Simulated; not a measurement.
# Cu2C2O6H6FeMg2, PBE: a self-consistent calculation at fixed positions

Program: an electronic-structure code (development build), plane waves with its own PAW datasets. The cell is a stack of two films. It was generated, and needn't be a real material.

## Input

Lengths are in Å, energies in eV and positions fractional. Keys for the starting density, mixing and convergence are left out.

```yaml
crystal:
  lattice:
    - [4.57499, 0.012461, 0.112492]
    - [-0.018672, -6.685155, 0.068108]
    - [0.140422, -0.056739, 5.676101]
  atoms:
    - { symbol: Cu, position: [0.529719, 0.353671, 0.282623] }
    - { symbol: Cu, position: [0.52922, 0.849907, 0.258828] }
    - { symbol: C, position: [0.051312, 0.606739, 0.263214] }
    - { symbol: C, position: [0.002245, 0.117067, 0.266583] }
    - { symbol: O, position: [0.912399, 0.712858, 0.416254] }
    - { symbol: O, position: [0.306257, 0.603731, 0.274739] }
    - { symbol: O, position: [0.885046, 0.509624, 0.116855] }
    - { symbol: O, position: [0.161059, 0.996851, 0.136514] }
    - { symbol: O, position: [0.758592, 0.091282, 0.269581] }
    - { symbol: O, position: [0.159083, 0.219102, 0.399951] }
    - { symbol: H, position: [0.693129, 0.321355, 0.805962] }
    - { symbol: H, position: [0.209514, 0.825057, 0.813335] }
    - { symbol: H, position: [0.684106, 0.814347, 0.799925] }
    - { symbol: H, position: [0.223653, 0.314251, 0.821857] }
    - { symbol: H, position: [0.949899, 0.057624, 0.650368] }
    - { symbol: H, position: [0.963352, 0.588263, 0.626995] }
    - { symbol: Fe, position: [0.942636, 0.814621, 0.647304] }
    - { symbol: Mg, position: [0.448767, 0.071307, 0.634126] }
    - { symbol: Mg, position: [0.448459, 0.571758, 0.612488] }
kpoints:
  mp_grid: { grid: [4, 3, 3], shift: [0.5, 0.0, 0.0] }
magnetization:
  spin_polarized: false
scf:
  occupations: { method: fermi_dirac }
  lower_state_search: "off"
hamiltonian:
  pseudopotentials: { kind: paw }
  xc: pbe
basis:
  ecutwfc: 420
```

## Result

- Free energy: -25564.6003 eV per cell, -1345.5053 eV per atom (its zero depends on the PAW datasets)
- Energy extrapolated to zero smearing: -25564.5004 eV per cell
- Valence electrons: 124
- k-points at the start of the run: 18
- Spin: not polarised

Electrons near each atom are the smooth valence density's integral over a sphere (radii in Å: Cu 1.40, C 1.06, O 0.95, H 0.66, Fe 1.40, Mg 1.40). The spheres may overlap, only waves up to 11 Å⁻¹ are summed, and the values aren't ionic charges.

| Atom | Electrons |
|---|---|
| Cu 1 | 18.85 |
| Cu 2 | 18.87 |
| C 3 | 6.40 |
| C 4 | 6.74 |
| O 5 | 6.38 |
| O 6 | 6.25 |
| O 7 | 5.84 |
| O 8 | 5.94 |
| O 9 | 6.29 |
| O 10 | 6.03 |
| H 11 | 0.52 |
| H 12 | 0.66 |
| H 13 | 0.75 |
| H 14 | 0.55 |
| H 15 | 0.66 |
| H 16 | 0.71 |
| Fe 17 | 18.06 |
| Mg 18 | 8.97 |
| Mg 19 | 9.07 |

Long-wave Fourier components of the smooth valence density, as its integral over the cell times exp(-iG·r), in electrons:

| h k l | d, Å | Re | Im |
|---|---|---|---|
| 0 1 0 | 6.684 | 5.59 | 14.5 |
| 0 0 1 | 5.670 | -28.9 | -37.0 |
| 1 0 0 | 4.571 | -15.9 | 2.69 |
| 0 1 1 | 4.368 | -10.4 | -1.37 |
| 0 1 -1 | 4.281 | 7.94 | -10.5 |
| 1 -1 0 | 3.784 | 10.1 | -10.0 |
| 1 1 0 | 3.762 | 0.18 | 12.3 |
| 1 0 1 | 3.648 | 7.49 | 20.0 |
| 1 0 -1 | 3.476 | 2.37 | -18.5 |
| 0 2 0 | 3.342 | -4.08 | 10.0 |
| 1 1 1 | 3.213 | -8.16 | -17.3 |
| 1 -1 1 | 3.191 | -1.00 | 9.81 |
| 1 -1 -1 | 3.106 | -21.3 | -4.50 |
| 1 1 -1 | 3.062 | 9.26 | -10.9 |

This state isn't known to be the ground state.
